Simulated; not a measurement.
# Pt4I4S4, PBE: a self-consistent calculation at fixed positions

Program: an electronic-structure code (development build), plane waves with its own PAW datasets. The cell is a known structure type with other elements put in, at an estimated volume. It was generated, and needn't be a real material.

## Input

Lengths are in Å, energies in eV and positions fractional. Keys for the starting density, mixing and convergence are left out.

```yaml
crystal:
  lattice:
    - [7.997152, 0.0, 0.0]
    - [0.0, 3.88101, 0.0]
    - [0.0, 0.0, 9.723445]
  atoms:
    - { symbol: Pt, position: [0.87147, 0.25, 0.37255] }
    - { symbol: Pt, position: [0.62853, 0.75, 0.87255] }
    - { symbol: Pt, position: [0.37147, 0.25, 0.12745] }
    - { symbol: Pt, position: [0.12853, 0.75, 0.62745] }
    - { symbol: I, position: [0.01489, 0.75, 0.17185] }
    - { symbol: I, position: [0.48511, 0.25, 0.67185] }
    - { symbol: I, position: [0.51489, 0.75, 0.32815] }
    - { symbol: I, position: [0.98511, 0.25, 0.82815] }
    - { symbol: S, position: [0.1694, 0.25, 0.4485] }
    - { symbol: S, position: [0.3306, 0.75, 0.9485] }
    - { symbol: S, position: [0.6694, 0.25, 0.0515] }
    - { symbol: S, position: [0.8306, 0.75, 0.5515] }
kpoints:
  mp_grid: { grid: [3, 5, 2], shift: [0.0, 0.0, 0.5] }
magnetization:
  spin_polarized: false
scf:
  occupations: { method: fermi_dirac }
  lower_state_search: "off"
hamiltonian:
  pseudopotentials: { kind: paw }
  xc: pbe
basis:
  ecutwfc: 420
```

## Result

- Free energy: -83748.1405 eV per cell, -6979.0117 eV per atom (its zero depends on the PAW datasets)
- Energy extrapolated to zero smearing: -83747.9625 eV per cell
- Valence electrons: 164
- k-points at the start of the run: 6
- Spin: not polarised

Electrons near each atom are the smooth valence density's integral over a sphere (radii in Å: Pt 1.40, I 1.40, S 1.32). The spheres may overlap, only waves up to 11 Å⁻¹ are summed, and the values aren't ionic charges.

| Atom | Electrons |
|---|---|
| Pt 1 | 16.66 |
| Pt 2 | 16.66 |
| Pt 3 | 16.66 |
| Pt 4 | 16.66 |
| I 5 | 14.96 |
| I 6 | 14.96 |
| I 7 | 14.96 |
| I 8 | 14.96 |
| S 9 | 5.07 |
| S 10 | 5.07 |
| S 11 | 5.07 |
| S 12 | 5.07 |

Long-wave Fourier components of the smooth valence density, as its integral over the cell times exp(-iG·r), in electrons:

| h k l | d, Å | Re | Im |
|---|---|---|---|
| 1 0 1 | 6.176 | -11.7 | 0.00 |
| 1 0 -1 | 6.176 | -11.7 | 0.00 |
| 0 0 2 | 4.862 | -18.2 | 0.00 |
| 1 0 2 | 4.154 | -35.0 | 0.00 |
| 1 0 -2 | 4.154 | 35.0 | 0.00 |
| 2 0 0 | 3.999 | 38.3 | 0.00 |
| 2 0 1 | 3.698 | 25.0 | 0.00 |
| 2 0 -1 | 3.698 | -25.0 | 0.00 |
| 0 1 1 | 3.604 | 0.90 | 0.00 |
| 0 1 -1 | 3.604 | -0.90 | 0.00 |
| 1 1 1 | 3.286 | -11.9 | 0.00 |
| 1 1 -1 | 3.286 | -11.9 | 0.00 |
| 1 -1 1 | 3.286 | 11.9 | 0.00 |
| 1 -1 -1 | 3.286 | 11.9 | 0.00 |

This state isn't known to be the ground state.
